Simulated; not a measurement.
# MoCaRe4O8, RPBE: a self-consistent calculation at fixed positions

Program: an electronic-structure code (development build), plane waves with its own PAW datasets. The cell is a known structure type with other elements put in, then strained and with its atoms displaced. It was generated, and needn't be a real material.

## Input

Lengths are in Å, energies in eV and positions fractional. Keys for the starting density, mixing and convergence are left out.

```yaml
crystal:
  lattice:
    - [5.455556, 0.025497, -0.024927]
    - [-2.705697, 4.600012, 0.078538]
    - [-0.035512, 0.108695, 7.472893]
  atoms:
    - { symbol: Mo, position: [0.995816, 0.981575, 0.013163] }
    - { symbol: Ca, position: [0.982953, 0.994206, 0.48734] }
    - { symbol: Re, position: [0.348006, 0.663492, 0.241506] }
    - { symbol: Re, position: [0.32947, 0.629483, 0.756224] }
    - { symbol: Re, position: [0.680973, 0.352925, 0.756295] }
    - { symbol: Re, position: [0.674052, 0.342097, 0.237372] }
    - { symbol: O, position: [0.33535, 0.678556, 0.003733] }
    - { symbol: O, position: [0.66642, 0.342297, 0.995848] }
    - { symbol: O, position: [0.333706, 0.993774, 0.31461] }
    - { symbol: O, position: [0.019824, 0.34046, 0.29872] }
    - { symbol: O, position: [0.689832, 0.674016, 0.31124] }
    - { symbol: O, position: [0.002083, 0.681145, 0.68795] }
    - { symbol: O, position: [0.669559, 8.6e-05, 0.686454] }
    - { symbol: O, position: [0.330956, 0.326485, 0.683549] }
kpoints:
  mp_grid: { grid: [4, 4, 3], shift: [0.0, 0.5, 0.5] }
magnetization:
  spin_polarized: false
scf:
  occupations: { method: fermi_dirac }
  lower_state_search: "off"
hamiltonian:
  pseudopotentials: { kind: paw }
  xc: rpbe
basis:
  ecutwfc: 420
```

## Result

- Free energy: -54845.9661 eV per cell, -3917.5690 eV per atom (its zero depends on the PAW datasets)
- Energy extrapolated to zero smearing: -54845.6949 eV per cell
- Valence electrons: 132
- k-points at the start of the run: 24
- Spin: not polarised

Electrons near each atom are the smooth valence density's integral over a sphere (radii in Å: Mo 1.40, Ca 1.40, Re 1.40, O 0.95). The spheres may overlap, only waves up to 11 Å⁻¹ are summed, and the values aren't ionic charges.

| Atom | Electrons |
|---|---|
| Mo 1 | 12.16 |
| Ca 2 | 8.80 |
| Re 3 | 14.89 |
| Re 4 | 14.66 |
| Re 5 | 14.75 |
| Re 6 | 14.67 |
| O 7 | 5.86 |
| O 8 | 5.89 |
| O 9 | 5.80 |
| O 10 | 5.89 |
| O 11 | 5.90 |
| O 12 | 5.85 |
| O 13 | 5.76 |
| O 14 | 5.96 |

Long-wave Fourier components of the smooth valence density, as its integral over the cell times exp(-iG·r), in electrons:

| h k l | d, Å | Re | Im |
|---|---|---|---|
| 0 0 1 | 7.470 | 5.11 | -1.89 |
| 1 0 0 | 4.715 | -8.36 | 1.96 |
| 1 -1 0 | 4.676 | -5.48 | 0.13 |
| 0 1 0 | 4.611 | -13.0 | 1.81 |
| 1 -1 -1 | 4.005 | -3.69 | -1.27 |
| 1 0 1 | 3.999 | -3.13 | -0.36 |
| 1 0 -1 | 3.976 | -3.09 | 0.56 |
| 0 1 1 | 3.976 | -2.74 | -2.61 |
| 1 -1 1 | 3.923 | -3.50 | -1.17 |
| 0 1 -1 | 3.874 | -5.39 | 3.55 |
| 0 0 2 | 3.735 | -34.9 | -2.38 |
| 1 -1 -2 | 2.951 | 21.4 | -1.71 |
| 0 1 2 | 2.944 | 27.0 | 1.53 |
| 1 0 2 | 2.937 | 22.8 | -0.01 |

This state isn't known to be the ground state.
